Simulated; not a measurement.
# OF2, HSE06: a self-consistent calculation at fixed positions

Program: an electronic-structure code (development build), plane waves with its own PAW datasets. The system is an isolated atom, molecule or cluster in a periodic box.

## Input

Lengths are in Å, energies in eV and positions fractional. Keys for the starting density, mixing and convergence are left out.

```yaml
crystal:
  lattice:
    - [12.009652, 0.0, 0.0]
    - [0.0, 12.009652, 0.0]
    - [0.0, 0.0, 12.009652]
  atoms:
    - { symbol: O, position: [0.5, 0.5, 0.5] }
    - { symbol: F, position: [0.582163535, 0.5, 0.556999352] }
    - { symbol: F, position: [0.417836465, 0.5, 0.556999352] }
kpoints:
  mp_grid: { grid: [1, 1, 1], shift: [0, 0, 0] }
magnetization:
  spin_polarized: false
scf:
  occupations: { method: fermi_dirac }
hamiltonian:
  pseudopotentials: { kind: paw }
  xc: hse06
basis:
  ecutwfc: 420
```

## Result

- Free energy: -2173.1215 eV per cell, -724.3738 eV per atom (its zero depends on the PAW datasets)
- Valence electrons: 20
- k-points at the start of the run: 1
- Spin: not polarised

Electrons near each atom are the smooth valence density's integral over a sphere (radii in Å: O 0.95, F 0.96). The spheres may overlap, only waves up to 11 Å⁻¹ are summed, and the values aren't ionic charges.

| Atom | Electrons |
|---|---|
| O 1 | 6.80 |
| F 2 | 7.18 |
| F 3 | 7.18 |

Long-wave Fourier components of the smooth valence density, as its integral over the cell times exp(-iG·r), in electrons:

| h k l | d, Å | Re | Im |
|---|---|---|---|
| 0 0 1 | 12.010 | -18.7 | 4.80 |
| 0 1 0 | 12.010 | -19.6 | 0.00 |
| 1 0 0 | 12.010 | -17.8 | 0.00 |
| 0 1 1 | 8.492 | 18.3 | -4.72 |
| 0 1 -1 | 8.492 | 18.3 | 4.72 |
| 1 0 1 | 8.492 | 16.7 | -4.09 |
| 1 0 -1 | 8.492 | 16.7 | 4.09 |
| 1 1 0 | 8.492 | 17.4 | 0.00 |
| 1 -1 0 | 8.492 | 17.4 | 0.00 |
| 1 1 1 | 6.934 | -16.4 | 4.02 |
| 1 1 -1 | 6.934 | -16.4 | -4.02 |
| 1 -1 1 | 6.934 | -16.4 | 4.02 |
| 1 -1 -1 | 6.934 | -16.4 | -4.02 |
| 0 0 2 | 6.005 | 15.2 | -8.50 |

This state isn't known to be the ground state.
